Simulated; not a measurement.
# Pt2IrRb, r2SCAN with spin-orbit coupling: a self-consistent calculation at fixed positions

Program: an electronic-structure code (development build), plane waves with its own PAW datasets. The cell is a known structure type with other elements put in, at an estimated volume. It was generated, and needn't be a real material.

## Input

Lengths are in Å, energies in eV and positions fractional. Keys for the starting density, mixing and convergence are left out.

```yaml
crystal:
  lattice:
    - [1.749628, 3.030437, 0.0]
    - [-1.749628, 3.030437, 0.0]
    - [0.0, -2.020291, 6.578061]
  atoms:
    - { symbol: Pt, position: [0.223, 0.223, 0.669] }
    - { symbol: Pt, position: [0.777, 0.777, 0.331] }
    - { symbol: Ir, position: [0.5, 0.5, 0.5] }
    - { symbol: Rb, position: [0.0, 0.0, 0.0] }
kpoints:
  mp_grid: { grid: [6, 6, 3], shift: [0.0, 0.0, 0.0] }
magnetization:
  noncollinear: true
  spin_orbit: true
scf:
  occupations: { method: fermi_dirac }
hamiltonian:
  pseudopotentials: { kind: paw_fr }
  xc: r2scan
basis:
  ecutwfc: 500
```

## Result

- Free energy: -40215.3706 eV per cell, -10053.8427 eV per atom (its zero depends on the PAW datasets)
- Energy extrapolated to zero smearing: -40215.3162 eV per cell
- Valence electrons: 62
- k-points at the start of the run: 34
- Spin: spinor wavefunctions, with every site's spin moment under 0.01 μB

Electrons near each atom are the smooth valence density's integral over a sphere (radii in Å: Pt 1.40, Ir 1.40, Rb 1.40). The spheres may overlap, only waves up to 11 Å⁻¹ are summed, and the values aren't ionic charges.

| Atom | Electrons |
|---|---|
| Pt 1 | 17.74 |
| Pt 2 | 17.74 |
| Ir 3 | 17.32 |
| Rb 4 | 7.69 |

Long-wave Fourier components of the smooth valence density, as its integral over the cell times exp(-iG·r), in electrons:

| h k l | d, Å | Re | Im |
|---|---|---|---|
| 0 0 1 | 6.578 | -23.3 | 0.00 |
| 0 0 2 | 3.289 | 3.00 | 0.00 |
| 1 0 0 | 2.995 | -2.21 | 0.00 |
| 0 1 0 | 2.995 | -2.21 | 0.00 |
| 1 1 -1 | 2.995 | -2.21 | 0.00 |
| 0 1 -1 | 2.897 | -6.35 | 0.00 |
| 1 0 -1 | 2.897 | -6.35 | 0.00 |
| 1 1 0 | 2.897 | -6.35 | 0.00 |
| 0 1 1 | 2.582 | 26.3 | 0.00 |
| 1 0 1 | 2.582 | 26.3 | 0.00 |
| 1 1 -2 | 2.582 | 26.3 | 0.00 |
| 1 0 -2 | 2.404 | 8.04 | 0.00 |
| 1 1 1 | 2.404 | 8.04 | 0.00 |
| 0 1 -2 | 2.404 | 8.04 | 0.00 |

This state isn't known to be the ground state.
